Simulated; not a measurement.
# Cl4Sb2Ag2S2, r2SCAN: a self-consistent calculation at fixed positions

Program: an electronic-structure code (development build), plane waves with its own PAW datasets. The cell is a known structure type with other elements put in, then strained and with its atoms displaced. It was generated, and needn't be a real material.

## Input

Lengths are in Å, energies in eV and positions fractional. Keys for the starting density, mixing and convergence are left out.

```yaml
crystal:
  lattice:
    - [4.025962, -0.015574, -0.052551]
    - [2.039869, -6.82748, -0.005173]
    - [0.116774, 0.027159, -8.775675]
  atoms:
    - { symbol: Cl, position: [0.335317, 0.28962, 0.455921], spin: 0.1 }
    - { symbol: Cl, position: [0.645328, 0.700662, 0.96429], spin: 0.1 }
    - { symbol: Cl, position: [0.609719, 0.701811, 0.558607], spin: 0.1 }
    - { symbol: Cl, position: [0.310256, 0.278119, 0.064496], spin: 0.1 }
    - { symbol: Sb, position: [0.276958, 0.451887, 0.756656], spin: 0.1 }
    - { symbol: Sb, position: [0.670301, 0.583536, 0.256201], spin: 0.1 }
    - { symbol: Ag, position: [0.965807, 0.996759, 0.488029], spin: 0.1 }
    - { symbol: Ag, position: [0.958589, 0.010609, 0.01253], spin: 0.1 }
    - { symbol: S, position: [0.910609, 0.160164, 0.71905], spin: 0.1 }
    - { symbol: S, position: [0.054807, 0.848726, 0.243383], spin: 0.1 }
kpoints:
  mp_grid: { grid: [5, 3, 2], shift: [0.5, 0.5, 0.5] }
magnetization:
  spin_polarized: true
scf:
  occupations: { method: fermi_dirac, width: 0.0861 }
hamiltonian:
  pseudopotentials: { kind: paw }
  xc: r2scan
basis:
  ecutwfc: 500
total_charge: 1.0
```

## Result

- Free energy: -34363.5285 eV per cell, -3436.3528 eV per atom (its zero depends on the PAW datasets)
- Energy extrapolated to zero smearing: -34363.4810 eV per cell
- Valence electrons: 107
- k-points at the start of the run: 15
- Spin: collinear, with every site's spin moment under 0.01 μB

Electrons near each atom are the smooth valence density's integral over a sphere (radii in Å: Cl 1.28, Sb 1.40, Ag 1.40, S 1.32). The spheres may overlap, only waves up to 11 Å⁻¹ are summed, and the values aren't ionic charges.

| Atom | Electrons |
|---|---|
| Cl 1 | 6.12 |
| Cl 2 | 6.15 |
| Cl 3 | 6.14 |
| Cl 4 | 6.12 |
| Sb 5 | 12.54 |
| Sb 6 | 12.64 |
| Ag 7 | 18.02 |
| Ag 8 | 17.91 |
| S 9 | 5.18 |
| S 10 | 5.36 |

Long-wave Fourier components of the smooth valence density, as its integral over the cell times exp(-iG·r), in electrons:

| h k l | d, Å | Re | Im |
|---|---|---|---|
| 0 0 1 | 8.773 | -0.79 | -3.42 |
| 0 1 0 | 6.819 | 10.3 | 1.32 |
| 0 1 -1 | 5.401 | -10.5 | 3.52 |
| 0 1 1 | 5.368 | 10.2 | -4.55 |
| 0 0 2 | 4.387 | 16.7 | -2.42 |
| 1 1 0 | 3.869 | 21.6 | 4.25 |
| 1 0 0 | 3.852 | 17.7 | 4.78 |
| 0 1 -2 | 3.700 | 40.2 | -0.35 |
| 0 1 2 | 3.679 | 37.9 | -4.64 |
| 1 1 1 | 3.571 | -13.6 | -1.85 |
| 1 0 1 | 3.563 | 12.4 | 0.15 |
| 1 1 -1 | 3.509 | 10.2 | 1.86 |
| 1 0 -1 | 3.492 | -10.8 | 0.09 |
| 0 2 0 | 3.410 | 23.3 | -5.28 |

This state isn't known to be the ground state.
